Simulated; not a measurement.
# AsAg, PBE with spin-orbit coupling: a self-consistent calculation at fixed positions

Program: an electronic-structure code (development build), plane waves with its own PAW datasets. The cell is a known structure type with other elements put in, then strained and with its atoms displaced. It was generated, and needn't be a real material.

## Input

Lengths are in Å, energies in eV and positions fractional. Keys for the starting density, mixing and convergence are left out.

```yaml
crystal:
  lattice:
    - [0.167143, 2.768747, 2.837184]
    - [2.929087, 0.059697, 2.94463]
    - [2.832639, 2.779744, 0.156146]
  atoms:
    - { symbol: As, position: [0.56085, 0.519866, 0.485225] }
    - { symbol: Ag, position: [0.078097, 0.998996, 0.957465] }
kpoints:
  mp_grid: { grid: [6, 6, 6], shift: [0.5, 0.0, 0.0] }
magnetization:
  noncollinear: true
  spin_orbit: true
scf:
  occupations: { method: fermi_dirac }
hamiltonian:
  pseudopotentials: { kind: paw_fr }
  xc: pbe
basis:
  ecutwfc: 420
```

## Result

- Free energy: -12448.5450 eV per cell, -6224.2725 eV per atom (its zero depends on the PAW datasets)
- Energy extrapolated to zero smearing: -12448.5260 eV per cell
- Valence electrons: 34
- k-points at the start of the run: 108
- Spin: spinor wavefunctions, with every site's spin moment under 0.01 μB

Electrons near each atom are the smooth valence density's integral over a sphere (radii in Å: As 1.40, Ag 1.40). The spheres may overlap, only waves up to 11 Å⁻¹ are summed, and the values aren't ionic charges.

| Atom | Electrons |
|---|---|
| As 1 | 13.81 |
| Ag 2 | 18.01 |

Long-wave Fourier components of the smooth valence density, as its integral over the cell times exp(-iG·r), in electrons:

| h k l | d, Å | Re | Im |
|---|---|---|---|
| 1 1 1 | 3.359 | 3.46 | 1.39 |
| 0 1 0 | 3.264 | 2.89 | 1.40 |
| 0 0 1 | 3.122 | 2.29 | 2.48 |
| 1 0 0 | 3.105 | 1.92 | -2.28 |
| 1 1 0 | 2.803 | 18.9 | -10.2 |
| 0 1 1 | 2.787 | 20.9 | 2.93 |
| 1 0 1 | 2.744 | 20.4 | -5.26 |
| 1 2 1 | 2.076 | 14.9 | -5.62 |
| 1 1 2 | 1.980 | 14.9 | -1.81 |
| 2 1 1 | 1.976 | 11.2 | -10.4 |
| 0 1 -1 | 1.946 | 14.6 | -3.57 |
| 1 -1 0 | 1.932 | 13.7 | -5.55 |
| 1 0 -1 | 1.890 | 11.6 | -8.39 |
| 2 2 1 | 1.743 | 1.46 | 0.54 |

This state isn't known to be the ground state.
